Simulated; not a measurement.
# Eu3Os4Co4, PBE: a self-consistent calculation at fixed positions

Program: an electronic-structure code (development build), plane waves with its own PAW datasets. The cell is a known structure type with other elements put in, at an estimated volume. It was generated, and needn't be a real material.

## Input

Lengths are in Å, energies in eV and positions fractional. Keys for the starting density, mixing and convergence are left out.

```yaml
crystal:
  lattice:
    - [-3.676809, 3.676809, 3.676809]
    - [3.676809, -3.676809, 3.676809]
    - [3.676809, 3.676809, -3.676809]
  atoms:
    - { symbol: Eu, position: [0.0, 0.5, 0.5] }
    - { symbol: Eu, position: [0.5, 0.0, 0.5] }
    - { symbol: Eu, position: [0.5, 0.5, 0.0] }
    - { symbol: Os, position: [0.58, 0.58, 0.58] }
    - { symbol: Os, position: [0.42, 0.0, 0.0] }
    - { symbol: Os, position: [0.0, 0.0, 0.42] }
    - { symbol: Os, position: [0.0, 0.42, 0.0] }
    - { symbol: Co, position: [0.24, 0.24, 0.24] }
    - { symbol: Co, position: [0.76, 0.0, 0.0] }
    - { symbol: Co, position: [0.0, 0.0, 0.76] }
    - { symbol: Co, position: [0.0, 0.76, 0.0] }
kpoints:
  mp_grid: { grid: [4, 4, 4], shift: [0.5, 0.5, 0.5] }
magnetization:
  spin_polarized: false
scf:
  occupations: { method: methfessel_paxton, width: 0.0298 }
  lower_state_search: "off"
hamiltonian:
  pseudopotentials: { kind: paw }
  xc: pbe
basis:
  ecutwfc: 420
```

## Result

- Free energy: -92318.3808 eV per cell, -8392.5801 eV per atom (its zero depends on the PAW datasets)
- Energy extrapolated to zero smearing: -92318.3802 eV per cell
- Valence electrons: 183
- k-points at the start of the run: 6
- Spin: not polarised

Electrons near each atom are the smooth valence density's integral over a sphere (radii in Å: Eu 1.40, Os 1.40, Co 1.39). The spheres may overlap, only waves up to 11 Å⁻¹ are summed, and the values aren't ionic charges.

| Atom | Electrons |
|---|---|
| Eu 1 | 14.81 |
| Eu 2 | 14.81 |
| Eu 3 | 14.81 |
| Os 4 | 14.91 |
| Os 5 | 14.91 |
| Os 6 | 14.91 |
| Os 7 | 14.91 |
| Co 8 | 17.23 |
| Co 9 | 17.23 |
| Co 10 | 17.23 |
| Co 11 | 17.23 |

Long-wave Fourier components of the smooth valence density, as its integral over the cell times exp(-iG·r), in electrons:

| h k l | d, Å | Re | Im |
|---|---|---|---|
| 0 0 1 | 5.200 | 22.0 | 0.00 |
| 0 1 0 | 5.200 | 22.0 | 0.00 |
| 0 1 -1 | 5.200 | 22.0 | 0.00 |
| 1 0 0 | 5.200 | 22.0 | 0.00 |
| 1 0 -1 | 5.200 | 22.0 | 0.00 |
| 1 -1 0 | 5.200 | 22.0 | 0.00 |
| 1 1 -1 | 3.677 | -0.77 | 0.00 |
| 1 -1 1 | 3.677 | -0.77 | 0.00 |
| 1 -1 -1 | 3.677 | -0.77 | 0.00 |
| 0 1 1 | 3.002 | -9.99 | 7.14 |
| 0 1 -2 | 3.002 | -9.99 | 7.14 |
| 0 2 -1 | 3.002 | -9.99 | -7.14 |
| 1 0 1 | 3.002 | -9.99 | 7.14 |
| 1 0 -2 | 3.002 | -9.99 | 7.14 |

A later search on this cell and these settings reached a state 4.9 meV per atom lower, so the state above isn't the ground state.
